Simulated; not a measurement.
# MnSe2Cr, HSE06: a self-consistent calculation at fixed positions

Program: an electronic-structure code (development build), plane waves with its own PAW datasets. The cell is a known structure type with other elements put in, at an estimated volume. It was generated, and needn't be a real material.

## Input

Lengths are in Å, energies in eV and positions fractional. Keys for the starting density, mixing and convergence are left out.

```yaml
crystal:
  lattice:
    - [1.753513, 3.037174, 0.0]
    - [-1.753513, 3.037174, 0.0]
    - [0.0, -2.024782, 6.879284]
  atoms:
    - { symbol: Mn, position: [0.0, 0.0, 0.0], spin: 4.5 }
    - { symbol: Se, position: [0.142, 0.142, 0.426] }
    - { symbol: Se, position: [0.26, 0.26, 0.78] }
    - { symbol: Cr, position: [0.858, 0.858, 0.574], spin: -3.0 }
kpoints:
  mp_grid: { grid: [4, 4, 2], shift: [0, 0, 0] }
magnetization:
  spin_polarized: true
scf:
  occupations: { method: fermi_dirac }
hamiltonian:
  pseudopotentials: { kind: paw }
  xc: hse06
basis:
  ecutwfc: 420
```

## Result

The hybrid ran on the mesh above. Its free energy and density were then corrected to a 6×6×3 mesh, by adding the change that a PBE run showed between the two meshes.

- Free energy: -18215.3750 eV per cell, -4553.8437 eV per atom (its zero depends on the PAW datasets)
- Valence electrons: 61
- k-points at the start of the run: 14
- Spin: collinear
- Total spin moment of the cell: about 1.1 μB

Electrons near each atom are the smooth valence density's integral over a sphere (radii in Å: Mn 1.40, Se 1.40, Cr 1.40). The spheres may overlap, only waves up to 11 Å⁻¹ are summed, and the values aren't ionic charges. The spin moments are the program's own, from other spheres that don't overlap.

| Atom | Electrons | Spin moment, μB |
|---|---|---|
| Mn 1 | 14.00 | 4.20 |
| Se 2 | 15.62 | 0.09 |
| Se 3 | 15.58 | 0.06 |
| Cr 4 | 14.05 | -2.86 |

Long-wave Fourier components of the smooth valence density, as its integral over the cell times exp(-iG·r), in electrons:

| h k l | d, Å | Re | Im |
|---|---|---|---|
| 0 0 1 | 6.879 | -8.07 | 13.6 |
| 0 0 2 | 3.440 | 13.3 | 5.76 |
| 0 1 0 | 3.005 | 22.4 | -12.0 |
| 1 1 -1 | 3.005 | 22.4 | 12.0 |
| 1 0 0 | 3.005 | 22.4 | -12.0 |
| 0 1 -1 | 2.914 | -4.70 | 0.07 |
| 1 1 0 | 2.914 | -4.70 | -0.07 |
| 1 0 -1 | 2.914 | -4.70 | 0.07 |
| 0 1 1 | 2.617 | 2.21 | -1.88 |
| 1 0 1 | 2.617 | 2.21 | -1.88 |
| 1 1 -2 | 2.617 | 2.21 | 1.88 |
| 0 1 -2 | 2.446 | 1.76 | 7.68 |
| 1 0 -2 | 2.446 | 1.76 | 7.68 |
| 1 1 1 | 2.446 | 1.76 | -7.68 |

This state isn't known to be the ground state.
